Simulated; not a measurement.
# Li2I2N4, PBE: a self-consistent calculation at fixed positions

Program: an electronic-structure code (development build), plane waves with its own PAW datasets. The cell is a known structure type with other elements put in, then strained and with its atoms displaced. It was generated, and needn't be a real material.

## Input

Lengths are in Å, energies in eV and positions fractional. Keys for the starting density, mixing and convergence are left out.

```yaml
crystal:
  lattice:
    - [-0.126515, 5.028954, -0.065022]
    - [4.863494, -0.126515, 0.011355]
    - [2.35421, 2.532992, -6.213129]
  atoms:
    - { symbol: Li, position: [0.61249, 0.401858, 0.229444] }
    - { symbol: Li, position: [0.382568, 0.623547, 0.761572] }
    - { symbol: I, position: [0.869507, 0.124651, 0.744843] }
    - { symbol: I, position: [0.142281, 0.879658, 0.241759] }
    - { symbol: "N", position: [0.323216, 0.085286, 0.824489] }
    - { symbol: "N", position: [0.093593, 0.343101, 0.327292] }
    - { symbol: "N", position: [0.656931, 0.922372, 0.175245] }
    - { symbol: "N", position: [0.926228, 0.657702, 0.662413] }
kpoints:
  mp_grid: { grid: [4, 4, 3], shift: [0.5, 0.0, 0.5] }
magnetization:
  spin_polarized: false
scf:
  occupations: { method: fermi_dirac, width: 0.0115 }
  lower_state_search: "off"
hamiltonian:
  pseudopotentials: { kind: paw }
  xc: pbe
basis:
  ecutwfc: 420
```

## Result

- Free energy: -16959.1847 eV per cell, -2119.8981 eV per atom (its zero depends on the PAW datasets)
- Energy extrapolated to zero smearing: -16959.1844 eV per cell
- Valence electrons: 60
- k-points at the start of the run: 24
- Spin: not polarised

Electrons near each atom are the smooth valence density's integral over a sphere (radii in Å: Li 1.40, I 1.40, N 1.02). The spheres may overlap, only waves up to 11 Å⁻¹ are summed, and the values aren't ionic charges.

| Atom | Electrons |
|---|---|
| Li 1 | 2.42 |
| Li 2 | 2.39 |
| I 3 | 14.70 |
| I 4 | 14.71 |
| N 5 | 4.39 |
| N 6 | 4.41 |
| N 7 | 4.39 |
| N 8 | 4.40 |

Long-wave Fourier components of the smooth valence density, as its integral over the cell times exp(-iG·r), in electrons:

| h k l | d, Å | Re | Im |
|---|---|---|---|
| 0 0 1 | 6.185 | 0.36 | -0.12 |
| 1 0 1 | 4.696 | -19.8 | 0.55 |
| 1 0 0 | 4.612 | 16.8 | -1.41 |
| 0 1 0 | 4.528 | 18.0 | -0.15 |
| 0 1 1 | 4.517 | 18.2 | 0.40 |
| 1 -1 0 | 3.585 | -1.19 | 0.11 |
| 1 1 1 | 3.406 | -0.51 | 0.02 |
| 1 0 2 | 3.228 | -3.73 | 0.04 |
| 0 1 -1 | 3.149 | -5.34 | 0.31 |
| 1 0 -1 | 3.147 | 5.99 | -1.65 |
| 0 1 2 | 3.138 | -5.95 | -0.62 |
| 1 -1 1 | 3.131 | -11.7 | -0.48 |
| 0 0 2 | 3.092 | -31.6 | -2.14 |
| 1 -1 -1 | 3.073 | 12.0 | -1.05 |

This state isn't known to be the ground state.
